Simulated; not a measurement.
# Ta2Ga2C8, PBEsol: a self-consistent calculation at fixed positions

Program: an electronic-structure code (development build), plane waves with its own PAW datasets. The cell is disordered. It was generated, and needn't be a real material.

## Input

Lengths are in Å, energies in eV and positions fractional. Keys for the starting density, mixing and convergence are left out.

```yaml
crystal:
  lattice:
    - [6.430047, 1.468129, -0.120127]
    - [1.155656, 5.697515, -0.520069]
    - [-0.473659, -0.060928, 4.331203]
  atoms:
    - { symbol: Ta, position: [0.030957, 0.666938, 0.874057] }
    - { symbol: Ta, position: [0.391648, 0.398056, 0.382166] }
    - { symbol: Ga, position: [0.973363, 0.14102, 0.174907] }
    - { symbol: Ga, position: [0.533036, 0.680978, 0.822633] }
    - { symbol: C, position: [0.859787, 0.530304, 0.372229] }
    - { symbol: C, position: [0.634656, 0.290494, 0.925776] }
    - { symbol: C, position: [0.77367, 0.888991, 0.43188] }
    - { symbol: C, position: [0.246487, 0.142277, 0.855891] }
    - { symbol: C, position: [0.905048, 0.306864, 0.713903] }
    - { symbol: C, position: [0.521425, 0.973697, 0.14848] }
    - { symbol: C, position: [0.548012, 0.033267, 0.727403] }
    - { symbol: C, position: [0.24805, 0.878489, 0.475009] }
kpoints:
  mp_grid: { grid: [3, 4, 4], shift: [0.0, 0.5, 0.5] }
magnetization:
  spin_polarized: false
scf:
  occupations: { method: fermi_dirac }
hamiltonian:
  pseudopotentials: { kind: paw }
  xc: pbesol
total_charge: 1
basis:
  ecutwfc: 420
```

## Result

- Free energy: -29054.5399 eV per cell, -2421.2117 eV per atom (its zero depends on the PAW datasets)
- Energy extrapolated to zero smearing: -29054.4511 eV per cell
- Valence electrons: 83
- k-points at the start of the run: 24
- Spin: not polarised

Electrons near each atom are the smooth valence density's integral over a sphere (radii in Å: Ta 1.40, Ga 1.40, C 1.06). The spheres may overlap, only waves up to 11 Å⁻¹ are summed, and the values aren't ionic charges.

| Atom | Electrons |
|---|---|
| Ta 1 | 10.71 |
| Ta 2 | 10.76 |
| Ga 3 | 12.10 |
| Ga 4 | 12.24 |
| C 5 | 3.33 |
| C 6 | 3.40 |
| C 7 | 3.33 |
| C 8 | 3.25 |
| C 9 | 3.28 |
| C 10 | 3.47 |
| C 11 | 3.49 |
| C 12 | 3.25 |

Long-wave Fourier components of the smooth valence density, as its integral over the cell times exp(-iG·r), in electrons:

| h k l | d, Å | Re | Im |
|---|---|---|---|
| 1 0 0 | 5.990 | -1.03 | 0.71 |
| 0 1 0 | 5.302 | -2.50 | 0.26 |
| 1 1 0 | 5.123 | 3.43 | -3.23 |
| 0 0 1 | 4.309 | 6.56 | 3.60 |
| 1 0 -1 | 3.646 | 6.34 | 11.2 |
| 1 1 -1 | 3.569 | -2.46 | -0.27 |
| 0 1 -1 | 3.481 | 17.7 | 8.57 |
| 1 0 1 | 3.366 | 3.58 | -5.40 |
| 1 -1 0 | 3.356 | 5.47 | 7.35 |
| 0 1 1 | 3.222 | -11.9 | -4.58 |
| 2 1 0 | 3.221 | 7.98 | -0.80 |
| 1 1 1 | 3.080 | 5.17 | -11.3 |
| 2 0 0 | 2.995 | 21.7 | 3.91 |
| 1 2 0 | 2.893 | -0.25 | -12.6 |

This state isn't known to be the ground state.
